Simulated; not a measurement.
# Ge2ScRh2, a composed functional: a self-consistent calculation at fixed positions

Program: an electronic-structure code (development build), plane waves with its own PAW datasets. The cell is a known structure type with other elements put in, then strained and with its atoms displaced. It was generated, and needn't be a real material.

## Input

Lengths are in Å, energies in eV and positions fractional. Keys for the starting density, mixing and convergence are left out.

```yaml
crystal:
  lattice:
    - [-0.021792, 3.967035, -0.001111]
    - [4.067697, -0.021792, 0.012376]
    - [2.008524, 1.973917, -4.654544]
  atoms:
    - { symbol: Ge, position: [0.387056, 0.36219, 0.249313] }
    - { symbol: Ge, position: [0.655755, 0.60415, 0.735139] }
    - { symbol: Sc, position: [0.005364, 0.990582, 0.998751] }
    - { symbol: Rh, position: [0.747609, 0.245282, 0.471025] }
    - { symbol: Rh, position: [0.270003, 0.778791, 0.477974] }
kpoints:
  mp_grid: { grid: [5, 5, 4], shift: [0.0, 0.5, 0.5] }
magnetization:
  spin_polarized: false
scf:
  occupations: { method: fermi_dirac }
  lower_state_search: "off"
hamiltonian:
  pseudopotentials: { kind: paw }
  xc: { exchange: r2scan, correlation: pbe }
basis:
  ecutwfc: 500
```

## Result

- Free energy: -23577.3405 eV per cell, -4715.4681 eV per atom (its zero depends on the PAW datasets)
- Energy extrapolated to zero smearing: -23577.2962 eV per cell
- Valence electrons: 73
- k-points at the start of the run: 50
- Spin: not polarised

Electrons near each atom are the smooth valence density's integral over a sphere (radii in Å: Ge 1.40, Sc 1.40, Rh 1.40). The spheres may overlap, only waves up to 11 Å⁻¹ are summed, and the values aren't ionic charges.

| Atom | Electrons |
|---|---|
| Ge 1 | 14.18 |
| Ge 2 | 13.75 |
| Sc 3 | 9.45 |
| Rh 4 | 16.92 |
| Rh 5 | 16.90 |

Long-wave Fourier components of the smooth valence density, as its integral over the cell times exp(-iG·r), in electrons:

| h k l | d, Å | Re | Im |
|---|---|---|---|
| 0 0 1 | 4.660 | -20.1 | -4.44 |
| 0 1 0 | 3.736 | -5.60 | -1.41 |
| 0 1 1 | 3.720 | -9.86 | -1.97 |
| 1 0 1 | 3.651 | -5.77 | 1.36 |
| 1 0 0 | 3.649 | -8.60 | 1.77 |
| 1 -1 0 | 2.855 | 3.52 | -5.49 |
| 1 1 1 | 2.825 | 4.55 | -0.02 |
| 0 1 -1 | 2.476 | 16.1 | 1.34 |
| 0 1 2 | 2.462 | 20.8 | 3.72 |
| 1 0 2 | 2.446 | 15.6 | -1.10 |
| 1 0 -1 | 2.445 | 18.9 | -2.79 |
| 1 -1 1 | 2.440 | 23.0 | 2.62 |
| 1 -1 -1 | 2.430 | 20.2 | -2.28 |
| 1 1 0 | 2.420 | 21.4 | -2.08 |

This state isn't known to be the ground state.
